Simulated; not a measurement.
# Tb2Ni2Mg3, PBE +U: a self-consistent calculation at fixed positions

Program: an electronic-structure code (development build), plane waves with its own PAW datasets. The cell is strained, with displaced atoms. It was generated, and needn't be a real material.

## Input

Lengths are in Å, energies in eV and positions fractional. Keys for the starting density, mixing and convergence are left out.

```yaml
crystal:
  lattice:
    - [4.040684, -0.034304, 0.134296]
    - [2.111746, -10.242328, 0.058713]
    - [-0.123478, -0.002911, -3.78318]
  atoms:
    - { symbol: Tb, position: [0.146641, 0.62256, 0.013706], spin: 6.0 }
    - { symbol: Tb, position: [0.842248, 0.345835, 0.989872], spin: 6.0 }
    - { symbol: Ni, position: [0.310146, 0.431071, 0.496479], spin: 2.0 }
    - { symbol: Ni, position: [0.664518, 0.593414, 0.57056], spin: 2.0 }
    - { symbol: Mg, position: [0.443652, 0.162209, 0.497498] }
    - { symbol: Mg, position: [0.578582, 0.848679, 0.494003] }
    - { symbol: Mg, position: [0.040363, 0.99325, 0.02729] }
kpoints:
  mp_grid: { grid: [5, 2, 5], shift: [0.0, 0.0, 0.5] }
magnetization:
  spin_polarized: true
scf:
  occupations: { method: fermi_dirac }
hamiltonian:
  pseudopotentials: { kind: paw }
  xc: pbe
  hubbard:
    projectors: all-electron-ortho-atomic
    sites:
      - { species: Ni, l: d, u_eff: 2.95 }
      - { species: Tb, l: f, u_eff: 2.91 }
basis:
  ecutwfc: 420
```

## Result

- Free energy: -37336.2447 eV per cell, -5333.7492 eV per atom (its zero depends on the PAW datasets)
- Energy extrapolated to zero smearing: -37336.1710 eV per cell
- Valence electrons: 104
- k-points at the start of the run: 26
- Spin: collinear
- Total spin moment of the cell: about 12.4 μB

Electrons near each atom are the smooth valence density's integral over a sphere (radii in Å: Tb 1.40, Ni 1.38, Mg 1.40). The spheres may overlap, only waves up to 11 Å⁻¹ are summed, and the values aren't ionic charges. The spin moments are the program's own, from other spheres that don't overlap.

| Atom | Electrons | Spin moment, μB |
|---|---|---|
| Tb 1 | 16.84 | 5.97 |
| Tb 2 | 16.69 | 6.02 |
| Ni 3 | 17.76 | -0.04 |
| Ni 4 | 17.75 | -0.02 |
| Mg 5 | 8.90 | 0.00 |
| Mg 6 | 8.90 | 0.00 |
| Mg 7 | 8.84 | 0.00 |

Long-wave Fourier components of the smooth valence density, as its integral over the cell times exp(-iG·r), in electrons:

| h k l | d, Å | Re | Im |
|---|---|---|---|
| 0 1 0 | 10.224 | -33.5 | 0.10 |
| 0 2 0 | 5.112 | 13.7 | -2.48 |
| 1 1 0 | 3.971 | -0.36 | 0.66 |
| 1 0 0 | 3.944 | -4.40 | -1.52 |
| 0 0 1 | 3.777 | -9.87 | 4.10 |
| 0 1 1 | 3.546 | 4.94 | -8.41 |
| 0 1 -1 | 3.540 | 9.01 | 3.96 |
| 1 2 0 | 3.498 | 0.30 | -7.73 |
| 1 -1 0 | 3.445 | 3.31 | 3.25 |
| 0 3 0 | 3.408 | 12.4 | 9.03 |
| 0 2 1 | 3.041 | -0.65 | 1.14 |
| 0 2 -1 | 3.034 | -9.20 | -0.28 |
| 1 3 0 | 2.897 | 14.0 | 7.37 |
| 1 -2 0 | 2.847 | 6.28 | -11.0 |

This state isn't known to be the ground state. An open f shell has many self-consistent states, and a run often ends in a higher one.
